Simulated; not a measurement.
# LaPb3Ca2Bi4, r2SCAN: a self-consistent calculation at fixed positions

Program: an electronic-structure code (development build), plane waves with its own PAW datasets. The cell is a stack of two films. It was generated, and needn't be a real material.

## Input

Lengths are in Å, energies in eV and positions fractional. Keys for the starting density, mixing and convergence are left out.

```yaml
crystal:
  lattice:
    - [4.891806, -0.125534, 0.022956]
    - [-0.126631, 5.001971, 0.007216]
    - [0.066255, 0.020647, 13.614588]
  atoms:
    - { symbol: La, position: [0.206835, 0.412526, 0.094122] }
    - { symbol: Pb, position: [0.726673, 0.933, 0.095377] }
    - { symbol: Pb, position: [0.231235, 0.920041, 0.29344] }
    - { symbol: Pb, position: [0.717223, 0.404493, 0.289189] }
    - { symbol: Ca, position: [0.344756, 0.773207, 0.84784] }
    - { symbol: Ca, position: [0.863417, 0.282991, 0.500278] }
    - { symbol: Bi, position: [0.350754, 0.779108, 0.469525] }
    - { symbol: Bi, position: [0.867869, 0.280694, 0.884342] }
    - { symbol: Bi, position: [0.345017, 0.278422, 0.682077] }
    - { symbol: Bi, position: [0.860486, 0.781072, 0.663774] }
kpoints:
  mp_grid: { grid: [4, 4, 2], shift: [0.0, 0.5, 0.5] }
magnetization:
  spin_polarized: false
scf:
  occupations: { method: methfessel_paxton, width: 0.2213 }
  lower_state_search: "off"
hamiltonian:
  pseudopotentials: { kind: paw }
  xc: r2scan
basis:
  ecutwfc: 500
```

## Result

- Free energy: -95317.9081 eV per cell, -9531.7908 eV per atom (its zero depends on the PAW datasets)
- Energy extrapolated to zero smearing: -95317.9107 eV per cell
- Valence electrons: 133
- k-points at the start of the run: 16
- Spin: not polarised

Electrons near each atom are the smooth valence density's integral over a sphere (radii in Å: La 1.40, Pb 1.40, Ca 1.40, Bi 1.40). The spheres may overlap, only waves up to 11 Å⁻¹ are summed, and the values aren't ionic charges.

| Atom | Electrons |
|---|---|
| La 1 | 8.13 |
| Pb 2 | 12.03 |
| Pb 3 | 12.13 |
| Pb 4 | 12.02 |
| Ca 5 | 8.33 |
| Ca 6 | 8.39 |
| Bi 7 | 12.96 |
| Bi 8 | 12.86 |
| Bi 9 | 12.80 |
| Bi 10 | 12.80 |

Long-wave Fourier components of the smooth valence density, as its integral over the cell times exp(-iG·r), in electrons:

| h k l | d, Å | Re | Im |
|---|---|---|---|
| 0 0 1 | 13.614 | -8.07 | 0.80 |
| 0 0 2 | 6.807 | -8.73 | -2.78 |
| 0 1 0 | 4.997 | 3.96 | -0.26 |
| 1 0 0 | 4.887 | 2.02 | 1.78 |
| 0 1 1 | 4.696 | 4.69 | -11.7 |
| 0 1 -1 | 4.686 | -2.65 | -4.56 |
| 1 0 1 | 4.614 | 5.28 | 12.9 |
| 1 0 -1 | 4.585 | 3.36 | 4.76 |
| 0 0 3 | 4.538 | 2.42 | 0.64 |
| 0 1 2 | 4.035 | 3.34 | -1.44 |
| 0 1 -2 | 4.022 | -1.07 | 5.96 |
| 1 0 2 | 3.988 | 8.08 | 2.48 |
| 1 0 -2 | 3.952 | -3.04 | 4.31 |
| 1 -1 0 | 3.586 | -13.8 | 3.55 |

This state isn't known to be the ground state.
